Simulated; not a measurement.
# Eu4F8, PBE: a self-consistent calculation at fixed positions

Program: an electronic-structure code (development build), plane waves with its own PAW datasets. The cell is strained, with displaced atoms. It was generated, and needn't be a real material.

## Input

Lengths are in Å, energies in eV and positions fractional. Keys for the starting density, mixing and convergence are left out.

```yaml
crystal:
  lattice:
    - [-6.000166, -0.04362, 0.003031]
    - [-0.003031, -0.060814, 5.878853]
    - [3.042188, 5.899357, 2.877097]
  atoms:
    - { symbol: Eu, position: [0.99887, 0.006864, 0.995115] }
    - { symbol: Eu, position: [0.511424, 0.48198, 0.024527] }
    - { symbol: Eu, position: [0.723402, 0.731071, 0.486101] }
    - { symbol: Eu, position: [0.211487, 0.268881, 0.498964] }
    - { symbol: F, position: [0.865403, 0.142087, 0.248225] }
    - { symbol: F, position: [0.355845, 0.673513, 0.245952] }
    - { symbol: F, position: [0.62726, 0.868638, 0.762465] }
    - { symbol: F, position: [0.097847, 0.389075, 0.742555] }
    - { symbol: F, position: [0.597299, 0.416061, 0.750626] }
    - { symbol: F, position: [0.125488, 0.89674, 0.725417] }
    - { symbol: F, position: [0.8603, 0.639928, 0.259657] }
    - { symbol: F, position: [0.37289, 0.10053, 0.264118] }
kpoints:
  mp_grid: { grid: [4, 4, 3], shift: [0.0, 0.5, 0.5] }
magnetization:
  spin_polarized: false
scf:
  occupations: { method: fermi_dirac }
  lower_state_search: "off"
hamiltonian:
  pseudopotentials: { kind: paw }
  xc: pbe
basis:
  ecutwfc: 420
```

## Result

- Free energy: -41526.7604 eV per cell, -3460.5634 eV per atom (its zero depends on the PAW datasets)
- Energy extrapolated to zero smearing: -41525.1055 eV per cell
- Valence electrons: 124
- k-points at the start of the run: 24
- Spin: not polarised

Electrons near each atom are the smooth valence density's integral over a sphere (radii in Å: Eu 1.40, F 0.96). The spheres may overlap, only waves up to 11 Å⁻¹ are summed, and the values aren't ionic charges.

| Atom | Electrons |
|---|---|
| Eu 1 | 14.74 |
| Eu 2 | 14.75 |
| Eu 3 | 14.79 |
| Eu 4 | 14.75 |
| F 5 | 6.71 |
| F 6 | 6.72 |
| F 7 | 6.68 |
| F 8 | 6.71 |
| F 9 | 6.70 |
| F 10 | 6.69 |
| F 11 | 6.72 |
| F 12 | 6.70 |

Long-wave Fourier components of the smooth valence density, as its integral over the cell times exp(-iG·r), in electrons:

| h k l | d, Å | Re | Im |
|---|---|---|---|
| 0 0 1 | 5.907 | -1.70 | -3.06 |
| 1 0 -1 | 5.381 | -3.31 | -0.58 |
| 1 0 0 | 5.318 | 0.95 | 1.48 |
| 0 1 0 | 5.306 | -1.95 | 1.00 |
| 0 1 1 | 5.220 | 4.42 | -2.54 |
| 1 1 0 | 4.200 | 0.50 | -9.48 |
| 1 -1 -1 | 4.197 | 1.63 | -7.16 |
| 1 1 -1 | 3.464 | 43.6 | 5.13 |
| 1 -1 0 | 3.429 | 41.4 | 2.82 |
| 1 -1 -2 | 3.414 | 43.5 | 3.17 |
| 1 1 1 | 3.383 | 41.7 | 4.13 |
| 1 0 -2 | 3.314 | 5.16 | -0.54 |
| 0 1 -1 | 3.303 | 1.06 | -0.69 |
| 1 0 1 | 3.270 | -0.78 | 3.94 |

This state isn't known to be the ground state.
